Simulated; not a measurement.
# FeSnBe2S4, PBE +U: a self-consistent calculation at fixed positions

Program: an electronic-structure code (development build), plane waves with its own PAW datasets. The cell is a known structure type with other elements put in, then strained and with its atoms displaced. It was generated, and needn't be a real material.

## Input

Lengths are in Å, energies in eV and positions fractional. Keys for the starting density, mixing and convergence are left out.

```yaml
crystal:
  lattice:
    - [0.040037, 5.372455, 0.034988]
    - [5.265544, 0.040037, 0.070887]
    - [2.585114, 2.672842, -5.169007]
  atoms:
    - { symbol: Fe, position: [0.99909, 0.991043, 0.001308] }
    - { symbol: Sn, position: [0.481185, 0.494432, 0.990282] }
    - { symbol: Be, position: [0.247392, 0.741479, 0.500814] }
    - { symbol: Be, position: [0.73393, 0.244813, 0.509444] }
    - { symbol: S, position: [0.380765, 0.360403, 0.732064] }
    - { symbol: S, position: [0.619329, 0.100144, 0.276998] }
    - { symbol: S, position: [0.888632, 0.8808, 0.744847] }
    - { symbol: S, position: [0.115421, 0.638281, 0.252592] }
kpoints:
  mp_grid: { grid: [4, 4, 4], shift: [0.5, 0.0, 0.0] }
magnetization:
  spin_polarized: true
scf:
  occupations: { method: fermi_dirac }
hamiltonian:
  pseudopotentials: { kind: paw }
  xc: pbe
  hubbard:
    projectors: all-electron-ortho-atomic
    sites:
      - { species: Fe, l: d, u_eff: 1.94 }
      - { species: S, l: p, u_eff: 0.0 }
    v: [{ species: [Fe, S], l: [d, p], v: 1.4, r_cut: 2.639 }]
basis:
  ecutwfc: 420
```

## Result

- Free energy: -14300.3095 eV per cell, -1787.5387 eV per atom (its zero depends on the PAW datasets)
- Energy extrapolated to zero smearing: -14300.2580 eV per cell
- Valence electrons: 58
- k-points at the start of the run: 32
- Spin: collinear
- Total spin moment of the cell: about 2.6 μB

Electrons near each atom are the smooth valence density's integral over a sphere (radii in Å: Fe 1.40, Sn 1.40, Be 1.31, S 1.32). The spheres may overlap, only waves up to 11 Å⁻¹ are summed, and the values aren't ionic charges. The spin moments are the program's own, from other spheres that don't overlap.

| Atom | Electrons | Spin moment, μB |
|---|---|---|
| Fe 1 | 15.89 | 2.34 |
| Sn 2 | 12.56 | -0.03 |
| Be 3 | 1.81 | 0.00 |
| Be 4 | 1.88 | 0.00 |
| S 5 | 5.59 | 0.00 |
| S 6 | 5.45 | 0.00 |
| S 7 | 5.49 | 0.00 |
| S 8 | 5.56 | 0.01 |

Long-wave Fourier components of the smooth valence density, as its integral over the cell times exp(-iG·r), in electrons:

| h k l | d, Å | Re | Im |
|---|---|---|---|
| 0 0 1 | 5.220 | 21.3 | 0.67 |
| 1 0 0 | 4.801 | 3.17 | -1.26 |
| 1 0 1 | 4.752 | 4.10 | -2.10 |
| 0 1 0 | 4.751 | 4.10 | 0.79 |
| 0 1 1 | 4.651 | 3.91 | 0.07 |
| 1 1 1 | 3.788 | 20.7 | 2.25 |
| 1 -1 0 | 3.732 | 20.7 | -0.62 |
| 1 1 0 | 3.107 | 20.7 | 13.3 |
| 1 -1 1 | 3.050 | 21.3 | 11.2 |
| 1 1 2 | 3.026 | 20.4 | -7.85 |
| 1 -1 -1 | 3.022 | 20.3 | -10.9 |
| 0 1 -1 | 2.939 | 2.44 | 1.49 |
| 1 0 -1 | 2.938 | 3.82 | -0.42 |
| 1 0 2 | 2.904 | 2.59 | -2.14 |

This state isn't known to be the ground state.
